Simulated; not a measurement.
# As2O6Ba6B2Bi, r2SCAN: a self-consistent calculation at fixed positions

Program: an electronic-structure code (development build), plane waves with its own PAW datasets. The cell is a crystal's, with a point defect. It was generated, and needn't be a real material.

## Input

Lengths are in Å, energies in eV and positions fractional. Keys for the starting density, mixing and convergence are left out.

```yaml
crystal:
  lattice:
    - [5.586221, -0.027048, 0.037782]
    - [-2.816535, 4.839375, 0.000138]
    - [0.092993, 0.054083, 14.036211]
  atoms:
    - { symbol: As, position: [0.013039, 0.005304, 0.002208] }
    - { symbol: As, position: [0.993021, 0.992514, 0.499927] }
    - { symbol: O, position: [0.537271, 0.040053, 0.250575] }
    - { symbol: O, position: [0.473974, 0.534144, 0.747461] }
    - { symbol: O, position: [0.946185, 0.465985, 0.252503] }
    - { symbol: O, position: [0.478697, 0.974355, 0.751747] }
    - { symbol: O, position: [0.517097, 0.465045, 0.248028] }
    - { symbol: O, position: [0.045778, 0.514539, 0.749679] }
    - { symbol: Ba, position: [0.323355, 0.655801, 0.103739] }
    - { symbol: Ba, position: [0.661491, 0.321905, 0.600311] }
    - { symbol: Ba, position: [0.327044, 0.66762, 0.404703] }
    - { symbol: Ba, position: [0.678041, 0.330589, 0.898616] }
    - { symbol: B, position: [0.327596, 0.650394, 0.757868] }
    - { symbol: B, position: [0.669535, 0.340857, 0.250648] }
    - { symbol: Ba, position: [0.993423, 0.009797, 0.252111] }
    - { symbol: Ba, position: [0.01035, 0.031768, 0.751482] }
    - { symbol: Bi, position: [0.729735, 0.352435, 0.124985] }
kpoints:
  mp_grid: { grid: [4, 4, 2], shift: [0.0, 0.5, 0.5] }
magnetization:
  spin_polarized: false
scf:
  occupations: { method: fermi_dirac, width: 0.0126 }
  lower_state_search: "off"
hamiltonian:
  pseudopotentials: { kind: paw }
  xc: r2scan
basis:
  ecutwfc: 500
```

## Result

- Free energy: -61664.7575 eV per cell, -3627.3387 eV per atom (its zero depends on the PAW datasets)
- Energy extrapolated to zero smearing: -61664.7562 eV per cell
- Valence electrons: 147
- k-points at the start of the run: 16
- Spin: not polarised

Electrons near each atom are the smooth valence density's integral over a sphere (radii in Å: As 1.40, O 0.95, Ba 1.40, B 1.15, Bi 1.40). The spheres may overlap, only waves up to 11 Å⁻¹ are summed, and the values aren't ionic charges.

| Atom | Electrons |
|---|---|
| As 1 | 13.96 |
| As 2 | 14.03 |
| O 3 | 5.86 |
| O 4 | 5.96 |
| O 5 | 6.00 |
| O 6 | 5.75 |
| O 7 | 5.94 |
| O 8 | 5.90 |
| Ba 9 | 7.52 |
| Ba 10 | 7.33 |
| Ba 11 | 7.34 |
| Ba 12 | 7.38 |
| B 13 | 5.22 |
| B 14 | 6.17 |
| Ba 15 | 7.43 |
| Ba 16 | 7.40 |
| Bi 17 | 13.59 |

Long-wave Fourier components of the smooth valence density, as its integral over the cell times exp(-iG·r), in electrons:

| h k l | d, Å | Re | Im |
|---|---|---|---|
| 0 0 1 | 14.035 | 10.0 | -10.3 |
| 0 0 2 | 7.018 | -17.7 | -13.2 |
| 1 -1 0 | 4.855 | 3.37 | -6.10 |
| 0 1 0 | 4.826 | 6.12 | -12.3 |
| 1 0 0 | 4.814 | 12.0 | 10.9 |
| 0 0 3 | 4.678 | -8.96 | -8.98 |
| 1 -1 1 | 4.599 | -8.64 | -0.84 |
| 1 -1 -1 | 4.577 | -2.81 | -10.9 |
| 1 0 1 | 4.575 | 5.48 | 7.05 |
| 0 1 1 | 4.574 | -7.82 | -2.71 |
| 0 1 -1 | 4.552 | -2.55 | -12.1 |
| 1 0 -1 | 4.532 | -6.77 | 5.66 |
| 1 -1 2 | 4.007 | 15.6 | 3.99 |
| 1 0 2 | 3.999 | 32.6 | 0.89 |

This state isn't known to be the ground state.
